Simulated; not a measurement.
# Bi4Ce2Au2, PBE: a self-consistent calculation at fixed positions

Program: an electronic-structure code (development build), plane waves with its own PAW datasets. The cell is strained, with displaced atoms. It was generated, and needn't be a real material.

## Input

Lengths are in Å, energies in eV and positions fractional. Keys for the starting density, mixing and convergence are left out.

```yaml
crystal:
  lattice:
    - [4.551891, 0.074688, 0.011101]
    - [0.074688, 4.521552, -0.033319]
    - [0.023836, -0.071544, 9.530208]
  atoms:
    - { symbol: Bi, position: [0.288135, 0.26072, 0.837229] }
    - { symbol: Bi, position: [0.746319, 0.718213, 0.221863] }
    - { symbol: Ce, position: [0.714835, 0.779923, 0.7429], spin: 1.0 }
    - { symbol: Ce, position: [0.251667, 0.322707, 0.242371], spin: -1.0 }
    - { symbol: Bi, position: [0.823442, 0.279094, 0.50305] }
    - { symbol: Bi, position: [0.266803, 0.720107, 0.521074] }
    - { symbol: Au, position: [0.708588, 0.280069, 0.018874] }
    - { symbol: Au, position: [0.241176, 0.825608, 0.96284] }
kpoints:
  mp_grid: { grid: [4, 4, 2], shift: [0.5, 0.0, 0.0] }
magnetization:
  spin_polarized: true
scf:
  occupations: { method: fermi_dirac }
hamiltonian:
  pseudopotentials: { kind: paw }
  xc: pbe
basis:
  ecutwfc: 420
```

## Result

- Free energy: -89036.6307 eV per cell, -11129.5788 eV per atom (its zero depends on the PAW datasets)
- Energy extrapolated to zero smearing: -89036.4506 eV per cell
- Valence electrons: 122
- k-points at the start of the run: 16
- Spin: collinear
- Total spin moment of the cell: about 0.2 μB

Electrons near each atom are the smooth valence density's integral over a sphere (radii in Å: Bi 1.40, Ce 1.40, Au 1.40). The spheres may overlap, only waves up to 11 Å⁻¹ are summed, and the values aren't ionic charges. The spin moments are the program's own, from other spheres that don't overlap.

| Atom | Electrons | Spin moment, μB |
|---|---|---|
| Bi 1 | 13.31 | 0.00 |
| Bi 2 | 13.04 | 0.01 |
| Ce 3 | 9.48 | 0.62 |
| Ce 4 | 9.48 | -0.43 |
| Bi 5 | 13.01 | 0.00 |
| Bi 6 | 13.04 | 0.01 |
| Au 7 | 18.00 | 0.00 |
| Au 8 | 18.13 | 0.00 |

Long-wave Fourier components of the smooth valence density, as its integral over the cell times exp(-iG·r), in electrons:

| h k l | d, Å | Re | Im |
|---|---|---|---|
| 0 0 1 | 9.529 | 17.4 | 2.30 |
| 0 0 2 | 4.765 | 19.5 | 4.56 |
| 1 0 0 | 4.550 | -3.97 | -1.44 |
| 0 1 0 | 4.519 | -4.87 | -0.92 |
| 1 0 1 | 4.114 | 3.58 | -6.07 |
| 0 1 -1 | 4.107 | 6.63 | -13.1 |
| 1 0 -1 | 4.098 | -19.0 | -0.46 |
| 0 1 1 | 4.060 | 6.65 | 1.68 |
| 0 1 -2 | 3.304 | -1.58 | -10.7 |
| 1 0 2 | 3.299 | 20.0 | -4.49 |
| 1 0 -2 | 3.282 | -14.3 | -3.64 |
| 1 1 0 | 3.261 | 13.1 | -5.81 |
| 0 1 2 | 3.255 | 7.47 | -2.94 |
| 0 0 3 | 3.176 | -7.81 | 15.3 |

This state isn't known to be the ground state. An open f shell has many self-consistent states, and a run often ends in a higher one.
